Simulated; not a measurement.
# Cu2C2O6, PBE: a self-consistent calculation at fixed positions

Program: an electronic-structure code (development build), plane waves with its own PAW datasets. The cell is a slab in vacuum. It was generated, and needn't be a real material.

## Input

Lengths are in Å, energies in eV and positions fractional. Keys for the starting density, mixing and convergence are left out.

```yaml
crystal:
  lattice:
    - [4.798038, 0.0, 0.0]
    - [-2.370626, -4.15567, 0.0]
    - [0.0, 0.0, 20.97387037]
  atoms:
    - { symbol: Cu, position: [0.024843, 0.944046, 0.40526617] }
    - { symbol: Cu, position: [0.715975, 0.292144, 0.52874574] }
    - { symbol: C, position: [0.041882, 0.955634, 0.58846397] }
    - { symbol: C, position: [0.387136, 0.616037, 0.46872186] }
    - { symbol: O, position: [0.06254, 0.233869, 0.59473384] }
    - { symbol: O, position: [0.329889, 0.96067, 0.5908754] }
    - { symbol: O, position: [0.779083, 0.705582, 0.59117261] }
    - { symbol: O, position: [0.373843, 0.348885, 0.46857749] }
    - { symbol: O, position: [0.102171, 0.621176, 0.46895533] }
    - { symbol: O, position: [0.639846, 0.889072, 0.46426447] }
kpoints:
  mp_grid: { grid: [4, 4, 1], shift: [0.0, 0.5, 0.0] }
magnetization:
  spin_polarized: false
scf:
  occupations: { method: fermi_dirac }
hamiltonian:
  pseudopotentials: { kind: paw }
  xc: pbe
efield:
  axis: 3
  dipole_correction: true
basis:
  ecutwfc: 420
```

## Result

- Free energy: -17148.3988 eV per cell, -1714.8399 eV per atom (its zero depends on the PAW datasets)
- Energy extrapolated to zero smearing: -17148.3027 eV per cell
- Valence electrons: 82
- k-points at the start of the run: 8
- Spin: not polarised

Electrons near each atom are the smooth valence density's integral over a sphere (radii in Å: Cu 1.40, C 1.06, O 0.95). The spheres may overlap, only waves up to 11 Å⁻¹ are summed, and the values aren't ionic charges.

| Atom | Electrons |
|---|---|
| Cu 1 | 18.08 |
| Cu 2 | 18.16 |
| C 3 | 5.86 |
| C 4 | 5.84 |
| O 5 | 5.79 |
| O 6 | 5.68 |
| O 7 | 5.89 |
| O 8 | 5.97 |
| O 9 | 5.79 |
| O 10 | 5.94 |

Long-wave Fourier components of the smooth valence density, as its integral over the cell times exp(-iG·r), in electrons:

| h k l | d, Å | Re | Im |
|---|---|---|---|
| 0 0 1 | 20.974 | -73.9 | 0.39 |
| 0 0 2 | 10.487 | 52.4 | -0.46 |
| 0 0 3 | 6.991 | -25.1 | 0.10 |
| 0 0 4 | 5.244 | 0.72 | 0.52 |
| 0 0 5 | 4.195 | 14.1 | -1.02 |
| 1 0 0 | 4.168 | 13.6 | 6.64 |
| 0 1 0 | 4.156 | 12.8 | -3.70 |
| 1 -1 0 | 4.143 | 5.96 | -11.8 |
| 1 0 1 | 4.088 | -13.8 | -12.6 |
| 1 0 -1 | 4.088 | -6.19 | -1.77 |
| 0 1 1 | 4.076 | -3.32 | -0.22 |
| 0 1 -1 | 4.076 | -15.3 | 9.68 |
| 1 -1 1 | 4.064 | -3.10 | 2.68 |
| 1 -1 -1 | 4.064 | -2.50 | 17.5 |

This state isn't known to be the ground state.
